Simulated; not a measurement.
# F6PdCd, PBE: a self-consistent calculation at fixed positions

Program: an electronic-structure code (development build), plane waves with its own PAW datasets. The cell is a known structure type with other elements put in, at an estimated volume. It was generated, and needn't be a real material.

## Input

Lengths are in Å, energies in eV and positions fractional. Keys for the starting density, mixing and convergence are left out.

```yaml
crystal:
  lattice:
    - [2.534381, 4.389672, 0.0]
    - [-2.534381, 4.389672, 0.0]
    - [0.0, -2.926448, 4.672816]
  atoms:
    - { symbol: F, position: [0.244, 0.624, 0.775] }
    - { symbol: F, position: [0.907, 0.244, 0.775] }
    - { symbol: F, position: [0.624, 0.907, 0.775] }
    - { symbol: F, position: [0.756, 0.376, 0.225] }
    - { symbol: F, position: [0.093, 0.756, 0.225] }
    - { symbol: F, position: [0.376, 0.093, 0.225] }
    - { symbol: Pd, position: [0.0, 0.0, 0.0] }
    - { symbol: Cd, position: [0.5, 0.5, 0.5] }
kpoints:
  mp_grid: { grid: [4, 4, 4], shift: [0.0, 0.0, 0.0] }
magnetization:
  spin_polarized: false
scf:
  occupations: { method: fermi_dirac }
  lower_state_search: "off"
hamiltonian:
  pseudopotentials: { kind: paw }
  xc: pbe
basis:
  ecutwfc: 420
```

## Result

- Free energy: -20073.3785 eV per cell, -2509.1723 eV per atom (its zero depends on the PAW datasets)
- Energy extrapolated to zero smearing: -20073.3784 eV per cell
- Valence electrons: 80
- k-points at the start of the run: 14
- Spin: not polarised

Electrons near each atom are the smooth valence density's integral over a sphere (radii in Å: F 0.96, Pd 1.40, Cd 1.40). The spheres may overlap, only waves up to 11 Å⁻¹ are summed, and the values aren't ionic charges.

| Atom | Electrons |
|---|---|
| F 1 | 6.73 |
| F 2 | 6.73 |
| F 3 | 6.73 |
| F 4 | 6.73 |
| F 5 | 6.73 |
| F 6 | 6.73 |
| Pd 7 | 18.33 |
| Cd 8 | 18.89 |

Long-wave Fourier components of the smooth valence density, as its integral over the cell times exp(-iG·r), in electrons:

| h k l | d, Å | Re | Im |
|---|---|---|---|
| 0 0 1 | 4.673 | 3.93 | 0.00 |
| 0 1 0 | 4.189 | -0.11 | 0.00 |
| 1 0 0 | 4.189 | -0.11 | 0.00 |
| 1 1 -1 | 4.189 | -0.11 | 0.00 |
| 0 1 -1 | 3.720 | 31.3 | 0.00 |
| 1 0 -1 | 3.720 | 31.3 | 0.00 |
| 1 1 0 | 3.720 | 31.3 | 0.00 |
| 0 1 1 | 2.739 | 20.7 | 0.00 |
| 1 0 1 | 2.739 | 20.7 | 0.00 |
| 1 1 -2 | 2.739 | 20.7 | 0.00 |
| 1 2 -1 | 2.534 | 7.48 | 0.00 |
| 1 -1 0 | 2.534 | 7.48 | 0.00 |
| 2 1 -1 | 2.534 | 7.48 | 0.00 |
| 0 1 -2 | 2.363 | -2.83 | 0.00 |

This state isn't known to be the ground state.
